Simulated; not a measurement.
# Ag8In4La4, PBE: a self-consistent calculation at fixed positions

Program: an electronic-structure code (development build), plane waves with its own PAW datasets. The cell is a slab in vacuum. It was generated, and needn't be a real material.

## Input

Lengths are in Å, energies in eV and positions fractional. Keys for the starting density, mixing and convergence are left out.

```yaml
crystal:
  lattice:
    - [5.080416, 0.0, 0.0]
    - [2.504074, 4.380065, 0.0]
    - [0.0, 0.0, 28.599141]
  atoms:
    - { symbol: Ag, position: [0.551542, 0.515634, 0.125532] }
    - { symbol: Ag, position: [0.932661, 0.809997, 0.27299] }
    - { symbol: Ag, position: [0.278051, 0.145953, 0.421061] }
    - { symbol: Ag, position: [0.639638, 0.445763, 0.564708] }
    - { symbol: Ag, position: [0.916758, 0.876817, 0.055981] }
    - { symbol: Ag, position: [0.258911, 0.117527, 0.197823] }
    - { symbol: Ag, position: [0.553381, 0.516036, 0.340665] }
    - { symbol: Ag, position: [0.933302, 0.81147, 0.493146] }
    - { symbol: In, position: [0.248035, 0.176868, 0.08798] }
    - { symbol: In, position: [0.56622, 0.514703, 0.243335] }
    - { symbol: In, position: [0.912522, 0.817622, 0.383703] }
    - { symbol: In, position: [0.253694, 0.144249, 0.531447] }
    - { symbol: La, position: [0.514785, 0.555421, 0.018529] }
    - { symbol: La, position: [0.931879, 0.842733, 0.165388] }
    - { symbol: La, position: [0.20459, 0.178629, 0.312575] }
    - { symbol: La, position: [0.573914, 0.483189, 0.461783] }
kpoints:
  mp_grid: { grid: [4, 4, 1], shift: [0.0, 0.0, 0.0] }
magnetization:
  spin_polarized: false
scf:
  occupations: { method: fermi_dirac }
  lower_state_search: "off"
hamiltonian:
  pseudopotentials: { kind: paw }
  xc: pbe
basis:
  ecutwfc: 420
```

## Result

- Free energy: -108118.4343 eV per cell, -6757.4021 eV per atom (its zero depends on the PAW datasets)
- Energy extrapolated to zero smearing: -108118.2519 eV per cell
- Valence electrons: 248
- k-points at the start of the run: 10
- Spin: not polarised

Electrons near each atom are the smooth valence density's integral over a sphere (radii in Å: Ag 1.40, In 1.40, La 1.40). The spheres may overlap, only waves up to 11 Å⁻¹ are summed, and the values aren't ionic charges.

| Atom | Electrons |
|---|---|
| Ag 1 | 18.08 |
| Ag 2 | 18.11 |
| Ag 3 | 18.08 |
| Ag 4 | 17.95 |
| Ag 5 | 18.12 |
| Ag 6 | 18.10 |
| Ag 7 | 18.12 |
| Ag 8 | 18.05 |
| In 9 | 11.44 |
| In 10 | 11.46 |
| In 11 | 11.41 |
| In 12 | 11.36 |
| La 13 | 8.19 |
| La 14 | 8.26 |
| La 15 | 8.27 |
| La 16 | 8.25 |

Long-wave Fourier components of the smooth valence density, as its integral over the cell times exp(-iG·r), in electrons:

| h k l | d, Å | Re | Im |
|---|---|---|---|
| 0 0 1 | 28.599 | -37.8 | -124 |
| 0 0 2 | 14.300 | 28.3 | -20.2 |
| 0 0 3 | 9.533 | -23.8 | -17.5 |
| 0 0 4 | 7.150 | 12.1 | -32.8 |
| 0 0 5 | 5.720 | -14.0 | -0.86 |
| 0 0 6 | 4.766 | -10.3 | -20.7 |
| 1 0 0 | 4.410 | -6.12 | 1.07 |
| 0 1 0 | 4.380 | -3.24 | 9.25 |
| 1 1 0 | 4.379 | 18.4 | -1.10 |
| 1 0 1 | 4.359 | -7.59 | -2.21 |
| 1 0 -1 | 4.359 | 8.68 | -3.02 |
| 0 1 1 | 4.330 | 15.8 | 3.11 |
| 0 1 -1 | 4.330 | -4.90 | 11.7 |
| 1 1 1 | 4.329 | 8.55 | 0.73 |

This state isn't known to be the ground state.
